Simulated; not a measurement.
# Pr2Si4Ag4, PBE +U: a self-consistent calculation at fixed positions

Program: an electronic-structure code (development build), plane waves with its own PAW datasets. The cell is a known structure type with other elements put in, at an estimated volume. It was generated, and needn't be a real material.

## Input

Lengths are in Å, energies in eV and positions fractional. Keys for the starting density, mixing and convergence are left out.

```yaml
crystal:
  lattice:
    - [4.15380612, 4.15380612, 0.0]
    - [-4.15380612, 4.15380612, 0.0]
    - [2.07690256, 2.07690256, -5.39226322]
  atoms:
    - { symbol: Pr, position: [0.0, 0.0, 0.0], spin: 2.0 }
    - { symbol: Pr, position: [0.5, 0.5, 0.0], spin: -2.0 }
    - { symbol: Si, position: [0.3963, 0.0, 0.2074], spin: 0.0 }
    - { symbol: Si, position: [0.8963, 0.5, 0.2074], spin: 0.0 }
    - { symbol: Si, position: [0.1037, 0.5, 0.7926], spin: 0.0 }
    - { symbol: Si, position: [0.6037, 0.0, 0.7926], spin: 0.0 }
    - { symbol: Ag, position: [0.0, 0.75, 0.5], spin: 0.0 }
    - { symbol: Ag, position: [0.5, 0.25, 0.5], spin: 0.0 }
    - { symbol: Ag, position: [0.0, 0.25, 0.5], spin: 0.0 }
    - { symbol: Ag, position: [0.5, 0.75, 0.5], spin: 0.0 }
kpoints:
  mp_grid: { grid: [4, 3, 4], shift: [0.0, 0.5, 0.5] }
magnetization:
  spin_polarized: true
scf:
  occupations: { method: fermi_dirac }
hamiltonian:
  pseudopotentials: { kind: paw }
  xc: pbe
  hubbard:
    projectors: all-electron-ortho-atomic
    sites: [{ species: Pr, l: f, u_eff: 4.31 }]
basis:
  ecutwfc: 420
```

## Result

- Free energy: -46777.6491 eV per cell, -4677.7649 eV per atom (its zero depends on the PAW datasets)
- Energy extrapolated to zero smearing: -46777.6145 eV per cell
- Valence electrons: 118
- k-points at the start of the run: 24 (the crystal's symmetry wasn't imposed)
- Spin: collinear
- Total spin moment of the cell: about 0.0 μB

Electrons near each atom are the smooth valence density's integral over a sphere (radii in Å: Pr 1.40, Si 1.40, Ag 1.40). The spheres may overlap, only waves up to 11 Å⁻¹ are summed, and the values aren't ionic charges. The spin moments are the program's own, from other spheres that don't overlap.

| Atom | Electrons | Spin moment, μB |
|---|---|---|
| Pr 1 | 10.40 | 2.00 |
| Pr 2 | 10.40 | -2.00 |
| Si 3 | 3.57 | 0.00 |
| Si 4 | 3.57 | 0.00 |
| Si 5 | 3.57 | 0.00 |
| Si 6 | 3.57 | 0.00 |
| Ag 7 | 18.26 | 0.00 |
| Ag 8 | 18.26 | 0.00 |
| Ag 9 | 18.26 | 0.00 |
| Ag 10 | 18.26 | 0.00 |

Long-wave Fourier components of the smooth valence density, as its integral over the cell times exp(-iG·r), in electrons:

| h k l | d, Å | Re | Im |
|---|---|---|---|
| 0 0 1 | 5.392 | -43.9 | 0.00 |
| 1 1 0 | 3.876 | 9.02 | 0.00 |
| 1 -1 0 | 3.876 | 9.02 | 0.00 |
| 1 1 1 | 3.876 | 9.01 | 0.00 |
| 1 -1 1 | 3.876 | 9.01 | 0.00 |
| 0 2 0 | 2.937 | -35.0 | 0.00 |
| 2 0 1 | 2.937 | -35.0 | 0.00 |
| 1 1 -1 | 2.718 | 10.6 | 0.00 |
| 1 -1 -1 | 2.718 | 10.6 | 0.00 |
| 1 1 2 | 2.718 | 10.6 | 0.00 |
| 1 -1 2 | 2.718 | 10.6 | 0.00 |
| 0 0 2 | 2.696 | 53.1 | 0.00 |
| 2 0 0 | 2.579 | 53.9 | 0.00 |
| 0 2 1 | 2.579 | 53.8 | 0.00 |

This state isn't known to be the ground state. An open f shell has many self-consistent states, and a run often ends in a higher one.
